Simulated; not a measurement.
# Si2Os2Ho, HSE06: a self-consistent calculation at fixed positions

Program: an electronic-structure code (development build), plane waves with its own PAW datasets. The cell matches entry 1538240 of the Crystallography Open Database, at 0.986 times its volume per atom.

## Input

Lengths are in Å, energies in eV and positions fractional. Keys for the starting density, mixing and convergence are left out.

```yaml
crystal:
  lattice:
    - [0.0, 4.106135, 0.0]
    - [4.106135, 0.0, 0.0]
    - [2.053068, 2.053068, -4.811726]
  atoms:
    - { symbol: Si, position: [0.381, 0.381, 0.238] }
    - { symbol: Si, position: [0.619, 0.619, 0.762] }
    - { symbol: Os, position: [0.75, 0.25, 0.5], spin: 2.0 }
    - { symbol: Os, position: [0.25, 0.75, 0.5], spin: 2.0 }
    - { symbol: Ho, position: [0.0, 0.0, 0.0], spin: 4.0 }
kpoints:
  mp_grid: { grid: [3, 3, 2], shift: [0, 0, 0] }
magnetization:
  spin_polarized: true
scf:
  occupations: { method: fermi_dirac }
hamiltonian:
  pseudopotentials: { kind: paw }
  xc: hse06
basis:
  ecutwfc: 420
```

## Result

The hybrid ran on the mesh above. Its free energy and density were then corrected to a 5×5×4 mesh, by adding the change that a PBE run showed between the two meshes.

- Free energy: -35368.1051 eV per cell, -7073.6210 eV per atom (its zero depends on the PAW datasets)
- Valence electrons: 61
- k-points at the start of the run: 8
- Spin: collinear
- Total spin moment of the cell: about 4.0 μB

Electrons near each atom are the smooth valence density's integral over a sphere (radii in Å: Si 1.40, Os 1.40, Ho 1.40). The spheres may overlap, only waves up to 11 Å⁻¹ are summed, and the values aren't ionic charges. The spin moments are the program's own, from other spheres that don't overlap.

| Atom | Electrons | Spin moment, μB |
|---|---|---|
| Si 1 | 4.20 | 0.00 |
| Si 2 | 4.20 | 0.00 |
| Os 3 | 15.17 | -0.01 |
| Os 4 | 15.17 | -0.01 |
| Ho 5 | 18.76 | 4.04 |

Long-wave Fourier components of the smooth valence density, as its integral over the cell times exp(-iG·r), in electrons:

| h k l | d, Å | Re | Im |
|---|---|---|---|
| 0 0 1 | 4.812 | -8.05 | 0.00 |
| 0 1 0 | 3.777 | 12.7 | 0.00 |
| 1 0 0 | 3.777 | 12.7 | 0.00 |
| 0 1 1 | 3.777 | 12.7 | 0.00 |
| 1 0 1 | 3.777 | 12.7 | 0.00 |
| 1 1 1 | 2.904 | -2.57 | 0.00 |
| 1 -1 0 | 2.904 | -2.54 | 0.00 |
| 0 1 -1 | 2.528 | 12.4 | 0.00 |
| 1 0 -1 | 2.528 | 12.4 | 0.00 |
| 0 1 2 | 2.528 | 12.4 | 0.00 |
| 1 0 2 | 2.528 | 12.4 | 0.00 |
| 1 1 0 | 2.486 | 26.1 | 0.00 |
| 1 -1 -1 | 2.486 | 26.1 | 0.00 |
| 1 1 2 | 2.486 | 26.0 | 0.00 |

This state isn't known to be the ground state. A hybrid can settle in a wrong state on a partly filled d or f shell, so these values are doubtful.
